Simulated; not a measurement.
# Tb4Al6Si4, PBE: a self-consistent calculation at fixed positions

Program: an electronic-structure code (development build), plane waves with its own PAW datasets. The cell is strained, with displaced atoms. It was generated, and needn't be a real material.

## Input

Lengths are in Å, energies in eV and positions fractional. Keys for the starting density, mixing and convergence are left out.

```yaml
crystal:
  lattice:
    - [-1.191907, 4.01024, 6.37539]
    - [4.992314, -1.948568, 0.008451]
    - [1.261662, 3.959799, -6.330226]
  atoms:
    - { symbol: Tb, position: [0.478425, 0.269752, 0.142981] }
    - { symbol: Tb, position: [0.972778, 0.233077, 0.655386] }
    - { symbol: Tb, position: [0.018344, 0.777013, 0.353646] }
    - { symbol: Tb, position: [0.515309, 0.75629, 0.852574] }
    - { symbol: Al, position: [0.999352, 0.012395, 0.971848] }
    - { symbol: Al, position: [0.493699, 0.99322, 0.51055] }
    - { symbol: Al, position: [0.233435, 0.61164, 0.088945] }
    - { symbol: Al, position: [0.72956, 0.636842, 0.612002] }
    - { symbol: Al, position: [0.279834, 0.374933, 0.407966] }
    - { symbol: Al, position: [0.793881, 0.372052, 0.943856] }
    - { symbol: Si, position: [0.382599, 0.191297, 0.740873] }
    - { symbol: Si, position: [0.866365, 0.197244, 0.222447] }
    - { symbol: Si, position: [0.1444, 0.811827, 0.768483] }
    - { symbol: Si, position: [0.636562, 0.824639, 0.286987] }
kpoints:
  mp_grid: { grid: [3, 4, 3], shift: [0.0, 0.0, 0.5] }
magnetization:
  spin_polarized: false
scf:
  occupations: { method: fermi_dirac }
  lower_state_search: "off"
hamiltonian:
  pseudopotentials: { kind: paw }
  xc: pbe
basis:
  ecutwfc: 420
```

## Result

- Free energy: -45529.1043 eV per cell, -3252.0789 eV per atom (its zero depends on the PAW datasets)
- Energy extrapolated to zero smearing: -45527.5549 eV per cell
- Valence electrons: 110
- k-points at the start of the run: 19
- Spin: not polarised

Electrons near each atom are the smooth valence density's integral over a sphere (radii in Å: Tb 1.40, Al 1.40, Si 1.40). The spheres may overlap, only waves up to 11 Å⁻¹ are summed, and the values aren't ionic charges.

| Atom | Electrons |
|---|---|
| Tb 1 | 17.06 |
| Tb 2 | 17.08 |
| Tb 3 | 17.04 |
| Tb 4 | 17.08 |
| Al 5 | 2.19 |
| Al 6 | 2.13 |
| Al 7 | 2.19 |
| Al 8 | 2.16 |
| Al 9 | 2.14 |
| Al 10 | 2.32 |
| Si 11 | 3.67 |
| Si 12 | 3.67 |
| Si 13 | 3.67 |
| Si 14 | 3.62 |

Long-wave Fourier components of the smooth valence density, as its integral over the cell times exp(-iG·r), in electrons:

| h k l | d, Å | Re | Im |
|---|---|---|---|
| 0 0 1 | 6.593 | 1.38 | 1.31 |
| 1 0 -1 | 6.357 | -30.6 | -0.81 |
| 1 0 0 | 6.259 | -0.33 | 0.27 |
| 1 -1 0 | 4.926 | 4.16 | 1.04 |
| 0 1 0 | 4.922 | 5.45 | -0.30 |
| 0 1 -1 | 4.447 | -3.53 | -3.48 |
| 1 -1 -1 | 4.298 | 38.1 | 4.01 |
| 1 0 -2 | 3.781 | -2.57 | -0.99 |
| 1 0 1 | 3.718 | -31.0 | -0.71 |
| 1 -1 1 | 3.669 | -33.7 | -2.57 |
| 2 0 -1 | 3.591 | 2.04 | -0.47 |
| 1 1 -1 | 3.583 | -41.6 | 0.79 |
| 0 1 1 | 3.581 | -3.05 | 0.04 |
| 2 -1 -1 | 3.506 | 0.02 | 0.00 |

This state isn't known to be the ground state.
